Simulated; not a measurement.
# Hg4As4Cl4Cu4, a composed functional: a self-consistent calculation at fixed positions

Program: an electronic-structure code (development build), plane waves with its own PAW datasets. The cell is a known structure type with other elements put in, at an estimated volume. It was generated, and needn't be a real material.

## Input

Lengths are in Å, energies in eV and positions fractional. Keys for the starting density, mixing and convergence are left out.

```yaml
crystal:
  lattice:
    - [9.88739993, 0.0, 0.0]
    - [0.0, 8.85575828, 0.0]
    - [0.0, 0.0, 4.10376631]
  atoms:
    - { symbol: Hg, position: [0.25, 0.7172, 0.5] }
    - { symbol: Hg, position: [0.75, 0.2828, 0.5] }
    - { symbol: As, position: [0.0072, 0.7238, 0.5] }
    - { symbol: As, position: [0.9928, 0.2762, 0.5] }
    - { symbol: As, position: [0.5072, 0.2762, 0.5] }
    - { symbol: As, position: [0.4928, 0.7238, 0.5] }
    - { symbol: Hg, position: [0.5, 0.5, 0.5] }
    - { symbol: Hg, position: [0.0, 0.5, 0.5] }
    - { symbol: Cl, position: [0.25, 0.0495, 0.0] }
    - { symbol: Cl, position: [0.75, 0.9505, 0.0] }
    - { symbol: Cl, position: [0.25, 0.4743, 0.0] }
    - { symbol: Cl, position: [0.75, 0.5257, 0.0] }
    - { symbol: Cu, position: [0.0825, 0.3032, 0.0] }
    - { symbol: Cu, position: [0.9175, 0.6968, 0.0] }
    - { symbol: Cu, position: [0.5825, 0.6968, 0.0] }
    - { symbol: Cu, position: [0.4175, 0.3032, 0.0] }
kpoints:
  mp_grid: { grid: [2, 2, 5], shift: [0.0, 0.5, 0.0] }
magnetization:
  spin_polarized: false
scf:
  occupations: { method: fermi_dirac }
  lower_state_search: "off"
hamiltonian:
  pseudopotentials: { kind: paw }
  xc: { exchange: rpw86, correlation: pbe }
basis:
  ecutwfc: 420
```

## Result

- Free energy: -106111.1973 eV per cell, -6631.9498 eV per atom (its zero depends on the PAW datasets)
- Energy extrapolated to zero smearing: -106110.9976 eV per cell
- Valence electrons: 244
- k-points at the start of the run: 6
- Spin: not polarised

Electrons near each atom are the smooth valence density's integral over a sphere (radii in Å: Hg 1.40, As 1.40, Cl 1.28, Cu 1.40). The spheres may overlap, only waves up to 11 Å⁻¹ are summed, and the values aren't ionic charges.

| Atom | Electrons |
|---|---|
| Hg 1 | 18.73 |
| Hg 2 | 18.73 |
| As 3 | 15.32 |
| As 4 | 15.32 |
| As 5 | 15.32 |
| As 6 | 15.32 |
| Hg 7 | 19.77 |
| Hg 8 | 19.77 |
| Cl 9 | 6.07 |
| Cl 10 | 6.07 |
| Cl 11 | 6.36 |
| Cl 12 | 6.36 |
| Cu 13 | 18.82 |
| Cu 14 | 18.82 |
| Cu 15 | 18.82 |
| Cu 16 | 18.82 |

Long-wave Fourier components of the smooth valence density, as its integral over the cell times exp(-iG·r), in electrons:

| h k l | d, Å | Re | Im |
|---|---|---|---|
| 0 1 0 | 8.856 | -78.5 | 0.00 |
| 1 1 0 | 6.597 | -1.60 | 0.00 |
| 1 -1 0 | 6.597 | 1.60 | 0.00 |
| 2 0 0 | 4.944 | 63.3 | 0.00 |
| 0 2 0 | 4.428 | -77.3 | 0.00 |
| 2 1 0 | 4.317 | -43.6 | 0.00 |
| 2 -1 0 | 4.317 | -43.6 | 0.00 |
| 0 0 1 | 4.104 | -24.0 | 0.00 |
| 1 2 0 | 4.041 | 4.28 | 0.00 |
| 1 -2 0 | 4.041 | -4.28 | 0.00 |
| 0 1 1 | 3.723 | 21.4 | 0.00 |
| 0 1 -1 | 3.723 | 21.4 | 0.00 |
| 1 1 1 | 3.485 | -61.9 | 0.00 |
| 1 1 -1 | 3.485 | -61.9 | 0.00 |

This state isn't known to be the ground state.
